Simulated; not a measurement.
# Sb2Mn4Na6Tl12, a composed functional +U: a self-consistent calculation at fixed positions

Program: an electronic-structure code (development build), plane waves with its own PAW datasets. The cell is a slab in vacuum. It was generated, and needn't be a real material.

## Input

Lengths are in Å, energies in eV and positions fractional. Keys for the starting density, mixing and convergence are left out.

```yaml
crystal:
  lattice:
    - [7.028726, 0.0, 0.0]
    - [1.282271, -6.556724, 0.0]
    - [0.0, 0.0, 22.913503]
  atoms:
    - { symbol: Sb, position: [0.003336, 0.029438, 0.00626] }
    - { symbol: Sb, position: [0.250136, 0.456839, 0.23718] }
    - { symbol: Mn, position: [0.15785, 0.966179, 0.172832] }
    - { symbol: Mn, position: [0.379962, 0.418784, 0.412975] }
    - { symbol: Mn, position: [0.073936, 0.516943, 0.09186] }
    - { symbol: Mn, position: [0.313369, 0.951658, 0.32345] }
    - { symbol: Na, position: [0.650211, 0.235432, 0.128345] }
    - { symbol: Na, position: [0.823944, 0.660447, 0.365811] }
    - { symbol: Na, position: [0.688374, 0.702696, 0.213731] }
    - { symbol: Na, position: [0.908016, 0.166326, 0.442653] }
    - { symbol: Na, position: [0.549508, 0.782301, 0.042674] }
    - { symbol: Na, position: [0.751846, 0.18446, 0.287333] }
    - { symbol: Tl, position: [0.352632, 0.602222, 0.161881] }
    - { symbol: Tl, position: [0.588442, 0.054742, 0.398616] }
    - { symbol: Tl, position: [0.832732, 0.343427, 0.016269] }
    - { symbol: Tl, position: [0.031652, 0.785958, 0.259822] }
    - { symbol: Tl, position: [0.862434, 0.856783, 0.095609] }
    - { symbol: Tl, position: [0.108616, 0.316445, 0.332529] }
    - { symbol: Tl, position: [0.446263, 0.116317, 0.233265] }
    - { symbol: Tl, position: [0.648926, 0.572311, 0.473294] }
    - { symbol: Tl, position: [0.018027, 0.33061, 0.18668] }
    - { symbol: Tl, position: [0.227035, 0.806165, 0.431373] }
    - { symbol: Tl, position: [0.261756, 0.127123, 0.063544] }
    - { symbol: Tl, position: [0.480974, 0.583564, 0.308937] }
kpoints:
  mp_grid: { grid: [3, 3, 1], shift: [0.5, 0.0, 0.0] }
magnetization:
  spin_polarized: false
scf:
  occupations: { method: fermi_dirac }
  lower_state_search: "off"
hamiltonian:
  pseudopotentials: { kind: paw }
  xc:
    exchange: { pbe: { weight: 1.0, kappa: 1.255, mu: 0.1527 } }
    correlation: pbe
  hubbard: { projectors: atomic, sites: [{ species: Mn, l: d, u_eff: 3.97 }] }
basis:
  ecutwfc: 420
```

## Result

- Free energy: -173229.2362 eV per cell, -7217.8848 eV per atom (its zero depends on the PAW datasets)
- Energy extrapolated to zero smearing: -173229.0405 eV per cell
- Valence electrons: 300
- k-points at the start of the run: 5
- Spin: not polarised

Electrons near each atom are the smooth valence density's integral over a sphere (radii in Å: Sb 1.40, Mn 1.40, Na 1.40, Tl 1.40). The spheres may overlap, only waves up to 11 Å⁻¹ are summed, and the values aren't ionic charges.

| Atom | Electrons |
|---|---|
| Sb 1 | 13.72 |
| Sb 2 | 14.44 |
| Mn 3 | 14.49 |
| Mn 4 | 14.26 |
| Mn 5 | 14.39 |
| Mn 6 | 14.44 |
| Na 7 | 8.38 |
| Na 8 | 8.42 |
| Na 9 | 8.45 |
| Na 10 | 8.33 |
| Na 11 | 8.33 |
| Na 12 | 8.45 |
| Tl 13 | 11.92 |
| Tl 14 | 11.40 |
| Tl 15 | 11.67 |
| Tl 16 | 11.61 |
| Tl 17 | 11.57 |
| Tl 18 | 11.52 |
| Tl 19 | 11.67 |
| Tl 20 | 11.28 |
| Tl 21 | 11.82 |
| Tl 22 | 11.34 |
| Tl 23 | 11.55 |
| Tl 24 | 11.60 |

Eigenvalues of the Hubbard occupation matrices (for one spin):

- Mn 3 3d: 0.09 0.31 0.89 0.93 0.95
- Mn 4 3d: 0.09 0.17 0.92 0.95 0.96
- Mn 5 3d: 0.10 0.17 0.91 0.95 0.97
- Mn 6 3d: 0.14 0.22 0.91 0.92 0.95

Long-wave Fourier components of the smooth valence density, as its integral over the cell times exp(-iG·r), in electrons:

| h k l | d, Å | Re | Im |
|---|---|---|---|
| 0 0 1 | 22.913 | 18.4 | -194 |
| 0 0 2 | 11.457 | -12.7 | -2.40 |
| 0 0 3 | 7.638 | 12.8 | -45.5 |
| 1 0 0 | 6.898 | 12.5 | -30.3 |
| 1 0 1 | 6.605 | 4.66 | 0.05 |
| 1 0 -1 | 6.605 | 74.7 | 1.93 |
| 0 1 0 | 6.557 | -0.57 | -5.26 |
| 0 1 1 | 6.304 | 14.8 | -3.73 |
| 0 1 -1 | 6.304 | 15.6 | -12.3 |
| 1 0 2 | 5.910 | 8.88 | 4.07 |
| 1 0 -2 | 5.910 | 13.2 | 60.1 |
| 0 0 4 | 5.728 | 6.59 | 4.29 |
| 0 1 2 | 5.691 | 9.02 | -3.96 |
| 0 1 -2 | 5.691 | 5.02 | -4.87 |

A later search on this cell and these settings reached a state 2.0 meV per atom lower, so the state above isn't the ground state.
